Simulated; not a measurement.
# FeO3Bi, a composed functional: a self-consistent calculation at fixed positions

Program: an electronic-structure code (development build), plane waves with its own PAW datasets. The cell matches entry 1531017 of the Crystallography Open Database, at 0.970 times its volume per atom.

## Input

Lengths are in Å, energies in eV and positions fractional. Keys for the starting density, mixing and convergence are left out.

```yaml
crystal:
  lattice:
    - [3.9115981, 0.0, 0.0]
    - [0.02730794, 3.91149912, 0.0]
    - [0.02730794, 0.02711989, 3.91141004]
  atoms:
    - { symbol: Fe, position: [0.5, 0.5, 0.5], spin: 4.0 }
    - { symbol: O, position: [0.0, 0.5, 0.5], spin: 0.0 }
    - { symbol: O, position: [0.5, 0.0, 0.5], spin: 0.0 }
    - { symbol: O, position: [0.5, 0.5, 0.0], spin: 0.0 }
    - { symbol: Bi, position: [0.0, 0.0, 0.0], spin: 0.0 }
kpoints:
  mp_grid: { grid: [5, 5, 5], shift: [0, 0, 0] }
magnetization:
  spin_polarized: true
scf:
  occupations: { method: fermi_dirac }
hamiltonian:
  pseudopotentials: { kind: paw }
  xc: { preset: r2scan0, exx: 0.347 }
basis:
  ecutwfc: 500
```

## Result

- Free energy: -18593.5416 eV per cell, -3718.7083 eV per atom (its zero depends on the PAW datasets)
- Energy extrapolated to zero smearing: -18593.5416 eV per cell
- Valence electrons: 49
- k-points at the start of the run: 19
- Spin: collinear
- Total spin moment of the cell: about 5.0 μB

Electrons near each atom are the smooth valence density's integral over a sphere (radii in Å: Fe 1.40, O 0.95, Bi 1.40). The spheres may overlap, only waves up to 11 Å⁻¹ are summed, and the values aren't ionic charges. The spin moments are the program's own, from other spheres that don't overlap.

| Atom | Electrons | Spin moment, μB |
|---|---|---|
| Fe 1 | 16.22 | 4.16 |
| O 2 | 5.77 | 0.19 |
| O 3 | 5.77 | 0.19 |
| O 4 | 5.77 | 0.19 |
| Bi 5 | 12.23 | -0.01 |

Long-wave Fourier components of the smooth valence density, as its integral over the cell times exp(-iG·r), in electrons:

| h k l | d, Å | Re | Im |
|---|---|---|---|
| 0 1 0 | 3.911 | -8.06 | 0.00 |
| 1 0 0 | 3.911 | -8.06 | 0.00 |
| 0 0 1 | 3.911 | -8.06 | 0.00 |
| 0 1 1 | 2.775 | 13.4 | 0.00 |
| 1 1 0 | 2.775 | 13.4 | 0.00 |
| 1 0 1 | 2.775 | 13.4 | 0.00 |
| 0 1 -1 | 2.756 | 13.4 | 0.00 |
| 1 0 -1 | 2.756 | 13.4 | 0.00 |
| 1 -1 0 | 2.756 | 13.4 | 0.00 |
| 1 1 1 | 2.274 | 7.06 | 0.00 |
| 1 -1 -1 | 2.253 | 6.93 | 0.00 |
| 1 1 -1 | 2.253 | 6.93 | 0.00 |
| 1 -1 1 | 2.253 | 6.93 | 0.00 |
| 0 2 0 | 1.956 | 21.3 | 0.00 |

This state isn't known to be the ground state. A hybrid can settle in a wrong state on a partly filled d or f shell, so these values are doubtful.
